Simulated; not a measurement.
# Ag2F2Cl, r2SCAN: a self-consistent calculation at fixed positions

Program: an electronic-structure code (development build), plane waves with its own PAW datasets. The cell is a crystal's, with a point defect. It was generated, and needn't be a real material.

## Input

Lengths are in Å, energies in eV and positions fractional. Keys for the starting density, mixing and convergence are left out.

```yaml
crystal:
  lattice:
    - [-2.843488, 5.891455, 2.779788]
    - [2.63781, -0.023529, 2.621168]
    - [2.684849, 2.901692, -0.070567]
  atoms:
    - { symbol: Ag, position: [0.986751, 0.903004, 0.040823] }
    - { symbol: Ag, position: [0.476777, 0.496132, 0.042464] }
    - { symbol: F, position: [0.222941, 0.753094, 0.525895] }
    - { symbol: F, position: [0.765046, 0.2681, 0.46857] }
    - { symbol: Cl, position: [0.117796, 0.345952, 0.225823] }
kpoints:
  mp_grid: { grid: [3, 6, 6], shift: [0.5, 0.5, 0.0] }
magnetization:
  spin_polarized: false
scf:
  occupations: { method: fermi_dirac, width: 0.1048 }
  lower_state_search: "off"
hamiltonian:
  pseudopotentials: { kind: paw }
  xc: r2scan
basis:
  ecutwfc: 500
```

## Result

- Free energy: -17906.5934 eV per cell, -3581.3187 eV per atom (its zero depends on the PAW datasets)
- Energy extrapolated to zero smearing: -17906.5474 eV per cell
- Valence electrons: 59
- k-points at the start of the run: 54
- Spin: not polarised

Electrons near each atom are the smooth valence density's integral over a sphere (radii in Å: Ag 1.40, F 0.96, Cl 1.28). The spheres may overlap, only waves up to 11 Å⁻¹ are summed, and the values aren't ionic charges.

| Atom | Electrons |
|---|---|
| Ag 1 | 18.11 |
| Ag 2 | 17.79 |
| F 3 | 6.67 |
| F 4 | 6.65 |
| Cl 5 | 6.46 |

Long-wave Fourier components of the smooth valence density, as its integral over the cell times exp(-iG·r), in electrons:

| h k l | d, Å | Re | Im |
|---|---|---|---|
| 1 0 0 | 6.576 | 6.32 | -5.09 |
| 1 0 1 | 3.476 | -1.89 | -4.21 |
| 2 0 0 | 3.288 | 15.3 | 1.38 |
| 0 0 1 | 3.240 | 14.9 | -10.9 |
| 0 1 0 | 3.227 | -5.13 | 4.10 |
| 0 1 1 | 3.223 | -5.37 | 9.53 |
| 1 -1 0 | 3.156 | 13.6 | -2.45 |
| 1 1 1 | 3.123 | 12.1 | 7.74 |
| 2 0 1 | 2.929 | 32.4 | -0.61 |
| 1 -1 -1 | 2.709 | 29.3 | 3.02 |
| 1 1 0 | 2.693 | 27.8 | 8.50 |
| 2 -1 0 | 2.574 | -0.71 | -6.40 |
| 1 0 -1 | 2.548 | -0.76 | 0.73 |
| 2 1 1 | 2.539 | -1.84 | 7.23 |

This state isn't known to be the ground state.
